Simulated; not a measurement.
# B3Pt6Nd3, BLYP: a self-consistent calculation at fixed positions

Program: an electronic-structure code (development build), plane waves with its own PAW datasets. The cell matches entry 1511261 of the Crystallography Open Database, at 0.988 times its volume per atom.

## Input

Lengths are in Å, energies in eV and positions fractional. Keys for the starting density, mixing and convergence are left out.

```yaml
crystal:
  lattice:
    - [5.40301389, 0.0, 0.0]
    - [-2.70150695, 4.67914231, 0.0]
    - [0.0, 0.0, 7.8491223]
  atoms:
    - { symbol: B, position: [0.5, 0.0, 0.5] }
    - { symbol: B, position: [0.5, 0.5, 0.83333] }
    - { symbol: B, position: [0.0, 0.5, 0.16667] }
    - { symbol: Pt, position: [0.1502, 0.3004, 0.0] }
    - { symbol: Pt, position: [0.8498, 0.1502, 0.33333] }
    - { symbol: Pt, position: [0.6996, 0.8498, 0.66667] }
    - { symbol: Pt, position: [0.8498, 0.6996, 0.0] }
    - { symbol: Pt, position: [0.1502, 0.8498, 0.33333] }
    - { symbol: Pt, position: [0.3004, 0.1502, 0.66667] }
    - { symbol: Nd, position: [0.5, 0.0, 0.0] }
    - { symbol: Nd, position: [0.5, 0.5, 0.33333] }
    - { symbol: Nd, position: [0.0, 0.5, 0.66667] }
kpoints:
  mp_grid: { grid: [4, 4, 3], shift: [0.0, 0.0, 0.5] }
magnetization:
  spin_polarized: false
scf:
  occupations: { method: gaussian, width: 0.0378 }
  lower_state_search: "off"
hamiltonian:
  pseudopotentials: { kind: paw }
  xc: blyp
basis:
  ecutwfc: 420
```

## Result

- Free energy: -97821.5225 eV per cell, -8151.7935 eV per atom (its zero depends on the PAW datasets)
- Energy extrapolated to zero smearing: -97821.4984 eV per cell
- Valence electrons: 159
- k-points at the start of the run: 8
- Spin: not polarised

Electrons near each atom are the smooth valence density's integral over a sphere (radii in Å: B 1.15, Pt 1.40, Nd 1.40). The spheres may overlap, only waves up to 11 Å⁻¹ are summed, and the values aren't ionic charges.

| Atom | Electrons |
|---|---|
| B 1 | 3.26 |
| B 2 | 3.26 |
| B 3 | 3.26 |
| Pt 4 | 17.25 |
| Pt 5 | 17.25 |
| Pt 6 | 17.25 |
| Pt 7 | 17.25 |
| Pt 8 | 17.25 |
| Pt 9 | 17.25 |
| Nd 10 | 11.61 |
| Nd 11 | 11.61 |
| Nd 12 | 11.61 |

Long-wave Fourier components of the smooth valence density, as the integral over the cell of the density times exp(-iG·r), in electrons:

| h k l | d, Å | Re | Im |
|---|---|---|---|
| 1 0 0 | 4.679 | 12.9 | 0.00 |
| 1 -1 0 | 4.679 | 12.9 | 0.00 |
| 0 1 0 | 4.679 | 12.9 | 0.00 |
| 1 0 1 | 4.019 | 5.21 | -9.02 |
| 1 0 -1 | 4.019 | 5.21 | 9.02 |
| 1 -1 1 | 4.019 | 5.21 | 9.02 |
| 1 -1 -1 | 4.019 | 5.21 | -9.02 |
| 0 1 1 | 4.019 | -10.4 | 0.00 |
| 0 1 -1 | 4.019 | -10.4 | 0.00 |
| 0 1 2 | 3.007 | -3.70 | 0.00 |
| 0 1 -2 | 3.007 | -3.70 | 0.00 |
| 1 0 2 | 3.007 | 1.85 | 3.20 |
| 1 0 -2 | 3.007 | 1.85 | -3.20 |
| 1 -1 2 | 3.007 | 1.85 | -3.20 |

This state isn't known to be the ground state. Spin polarisation was switched off, and a magnetic state may lie much lower.
